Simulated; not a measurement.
# Ge2CaAg2, PBE: a self-consistent calculation at fixed positions

Program: an electronic-structure code (development build), plane waves with its own PAW datasets. The cell is a known structure type with other elements put in, at an estimated volume. It was generated, and needn't be a real material.

## Input

Lengths are in Å, energies in eV and positions fractional. Keys for the starting density, mixing and convergence are left out.

```yaml
crystal:
  lattice:
    - [0.0, 4.416288, 0.0]
    - [4.416288, 0.0, 0.0]
    - [2.208144, 2.208144, -5.690822]
  atoms:
    - { symbol: Ge, position: [0.386, 0.386, 0.228] }
    - { symbol: Ge, position: [0.614, 0.614, 0.772] }
    - { symbol: Ca, position: [0.0, 0.0, 0.0] }
    - { symbol: Ag, position: [0.75, 0.25, 0.5] }
    - { symbol: Ag, position: [0.25, 0.75, 0.5] }
kpoints:
  mp_grid: { grid: [5, 5, 3], shift: [0.5, 0.5, 0.5] }
magnetization:
  spin_polarized: false
scf:
  occupations: { method: cold, width: 0.239 }
  lower_state_search: "off"
hamiltonian:
  pseudopotentials: { kind: paw }
  xc: pbe
basis:
  ecutwfc: 420
```

## Result

- Free energy: -25589.3813 eV per cell, -5117.8763 eV per atom (its zero depends on the PAW datasets)
- Energy extrapolated to zero smearing: -25589.3803 eV per cell
- Valence electrons: 76
- k-points at the start of the run: 24
- Spin: not polarised

Electrons near each atom are the smooth valence density's integral over a sphere (radii in Å: Ge 1.40, Ca 1.40, Ag 1.40). The spheres may overlap, only waves up to 11 Å⁻¹ are summed, and the values aren't ionic charges.

| Atom | Electrons |
|---|---|
| Ge 1 | 12.90 |
| Ge 2 | 12.90 |
| Ca 3 | 8.36 |
| Ag 4 | 18.07 |
| Ag 5 | 18.07 |

Long-wave Fourier components of the smooth valence density, as its integral over the cell times exp(-iG·r), in electrons:

| h k l | d, Å | Re | Im |
|---|---|---|---|
| 0 0 1 | 5.691 | -22.0 | 0.00 |
| 0 1 0 | 4.117 | -10.0 | 0.00 |
| 0 1 1 | 4.117 | -10.0 | 0.00 |
| 1 0 0 | 4.117 | -10.0 | 0.00 |
| 1 0 1 | 4.117 | -10.0 | 0.00 |
| 1 1 1 | 3.123 | -0.53 | 0.00 |
| 1 -1 0 | 3.123 | -0.53 | 0.00 |
| 0 1 2 | 2.878 | 15.6 | 0.00 |
| 0 1 -1 | 2.878 | 15.6 | 0.00 |
| 1 0 2 | 2.878 | 15.6 | 0.00 |
| 1 0 -1 | 2.878 | 15.6 | 0.00 |
| 0 0 2 | 2.845 | 11.5 | 0.00 |
| 1 1 0 | 2.738 | 31.1 | 0.00 |
| 1 1 2 | 2.738 | 31.1 | 0.00 |

This state isn't known to be the ground state.
